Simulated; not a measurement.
# ZrCaSi2F7, r2SCAN: a self-consistent calculation at fixed positions

Program: an electronic-structure code (development build), plane waves with its own PAW datasets. The cell is a known structure type with other elements put in, at an estimated volume. It was generated, and needn't be a real material.

## Input

Lengths are in Å, energies in eV and positions fractional. Keys for the starting density, mixing and convergence are left out.

```yaml
crystal:
  lattice:
    - [3.558973, 4.497541, 0.0]
    - [3.558973, -4.497541, 0.0]
    - [0.986311, 0.0, -4.766905]
  atoms:
    - { symbol: Zr, position: [0.314, 0.686, 0.5] }
    - { symbol: Ca, position: [0.7063, 0.2937, 0.5] }
    - { symbol: Si, position: [0.2043, 0.2203, 0.0813] }
    - { symbol: Si, position: [0.7797, 0.7957, 0.9187] }
    - { symbol: F, position: [0.9387, 0.0613, 0.0] }
    - { symbol: F, position: [0.3734, 0.3734, 0.7804] }
    - { symbol: F, position: [0.6266, 0.6266, 0.2196] }
    - { symbol: F, position: [0.3434, 0.0336, 0.2595] }
    - { symbol: F, position: [0.9664, 0.6566, 0.7405] }
    - { symbol: F, position: [0.1179, 0.4101, 0.2897] }
    - { symbol: F, position: [0.5899, 0.8821, 0.7103] }
kpoints:
  mp_grid: { grid: [3, 3, 4], shift: [0.0, 0.0, 0.0] }
magnetization:
  spin_polarized: false
scf:
  occupations: { method: fermi_dirac, width: 0.0147 }
  lower_state_search: "off"
hamiltonian:
  pseudopotentials: { kind: paw }
  xc: r2scan
basis:
  ecutwfc: 500
```

## Result

- Free energy: -12958.6719 eV per cell, -1178.0611 eV per atom (its zero depends on the PAW datasets)
- Energy extrapolated to zero smearing: -12958.6687 eV per cell
- Valence electrons: 79
- k-points at the start of the run: 14
- Spin: not polarised

Electrons near each atom are the smooth valence density's integral over a sphere (radii in Å: Zr 1.40, Ca 1.40, Si 1.40, F 0.96). The spheres may overlap, only waves up to 11 Å⁻¹ are summed, and the values aren't ionic charges.

| Atom | Electrons |
|---|---|
| Zr 1 | 10.37 |
| Ca 2 | 8.50 |
| Si 3 | 6.23 |
| Si 4 | 6.23 |
| F 5 | 6.90 |
| F 6 | 6.86 |
| F 7 | 6.86 |
| F 8 | 6.84 |
| F 9 | 6.84 |
| F 10 | 6.86 |
| F 11 | 6.86 |

Long-wave Fourier components of the smooth valence density, as its integral over the cell times exp(-iG·r), in electrons:

| h k l | d, Å | Re | Im |
|---|---|---|---|
| 0 1 0 | 5.510 | -5.67 | 3.50 |
| 1 0 0 | 5.510 | -5.67 | -3.50 |
| 0 0 1 | 4.767 | -7.54 | 0.00 |
| 1 -1 0 | 4.497 | 1.03 | 7.28 |
| 0 1 1 | 3.930 | 2.93 | -3.20 |
| 1 0 1 | 3.930 | 2.93 | 3.20 |
| 1 1 0 | 3.485 | -3.17 | 0.00 |
| 0 1 -1 | 3.349 | 14.2 | -2.85 |
| 1 0 -1 | 3.349 | 14.2 | 2.85 |
| 1 -1 1 | 3.271 | 18.7 | 0.32 |
| 1 -1 -1 | 3.271 | 18.7 | 0.32 |
| 1 1 1 | 3.132 | -22.2 | 0.00 |
| 0 2 0 | 2.755 | -0.59 | -1.73 |
| 2 0 0 | 2.755 | -0.59 | 1.73 |

This state isn't known to be the ground state.
